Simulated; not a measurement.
# La2O2FI, B3LYP: a self-consistent calculation at fixed positions

Program: an electronic-structure code (development build), plane waves with its own PAW datasets. The cell is a crystal's, with a point defect. It was generated, and needn't be a real material.

## Input

Lengths are in Å, energies in eV and positions fractional. Keys for the starting density, mixing and convergence are left out.

```yaml
crystal:
  lattice:
    - [3.870996, -0.002545, 0.002557]
    - [-0.002545, 3.8604, -0.012918]
    - [0.005631, -0.028448, 8.539194]
  atoms:
    - { symbol: La, position: [0.026883, 0.494169, 0.130893] }
    - { symbol: La, position: [0.518414, 0.01002, 0.855926] }
    - { symbol: O, position: [0.02937, 0.001623, 0.000532] }
    - { symbol: O, position: [0.490534, 0.493434, 0.995199] }
    - { symbol: F, position: [0.989268, 0.501291, 0.662256] }
    - { symbol: I, position: [0.504465, 0.984594, 0.333272] }
kpoints:
  mp_grid: { grid: [3, 3, 1], shift: [0, 0, 0] }
magnetization:
  spin_polarized: false
scf:
  occupations: { method: fermi_dirac, width: 0.0329 }
hamiltonian:
  pseudopotentials: { kind: paw }
  xc: b3lyp
basis:
  ecutwfc: 420
```

## Result

The hybrid ran on the mesh above. Its free energy and density were then corrected to a 5×5×2 mesh, by adding the change that a BLYP run showed between the two meshes.

- Free energy: -22019.5410 eV per cell, -3669.9235 eV per atom (its zero depends on the PAW datasets)
- Valence electrons: 58
- k-points at the start of the run: 5
- Spin: not polarised

Electrons near each atom are the smooth valence density's integral over a sphere (radii in Å: La 1.40, O 0.95, F 0.96, I 1.40). The spheres may overlap, only waves up to 11 Å⁻¹ are summed, and the values aren't ionic charges.

| Atom | Electrons |
|---|---|
| La 1 | 8.53 |
| La 2 | 8.31 |
| O 3 | 5.89 |
| O 4 | 5.89 |
| F 5 | 6.64 |
| I 6 | 15.26 |

Long-wave Fourier components of the smooth valence density, as its integral over the cell times exp(-iG·r), in electrons:

| h k l | d, Å | Re | Im |
|---|---|---|---|
| 0 0 1 | 8.539 | 12.4 | -7.24 |
| 0 0 2 | 4.269 | -0.47 | 5.48 |
| 1 0 0 | 3.871 | -6.06 | -0.81 |
| 0 1 0 | 3.860 | 5.85 | 0.40 |
| 1 0 1 | 3.527 | 1.65 | 5.48 |
| 0 1 -1 | 3.526 | -3.93 | 6.37 |
| 1 0 -1 | 3.524 | 3.98 | -9.12 |
| 0 1 1 | 3.509 | -1.82 | -8.71 |
| 0 1 -2 | 2.873 | -2.38 | -21.1 |
| 1 0 2 | 2.870 | 2.09 | -22.4 |
| 1 0 -2 | 2.866 | 3.97 | 19.5 |
| 0 1 2 | 2.854 | -3.69 | 19.6 |
| 0 0 3 | 2.846 | 17.6 | 0.25 |
| 1 -1 0 | 2.735 | -12.7 | 0.97 |

This state isn't known to be the ground state.
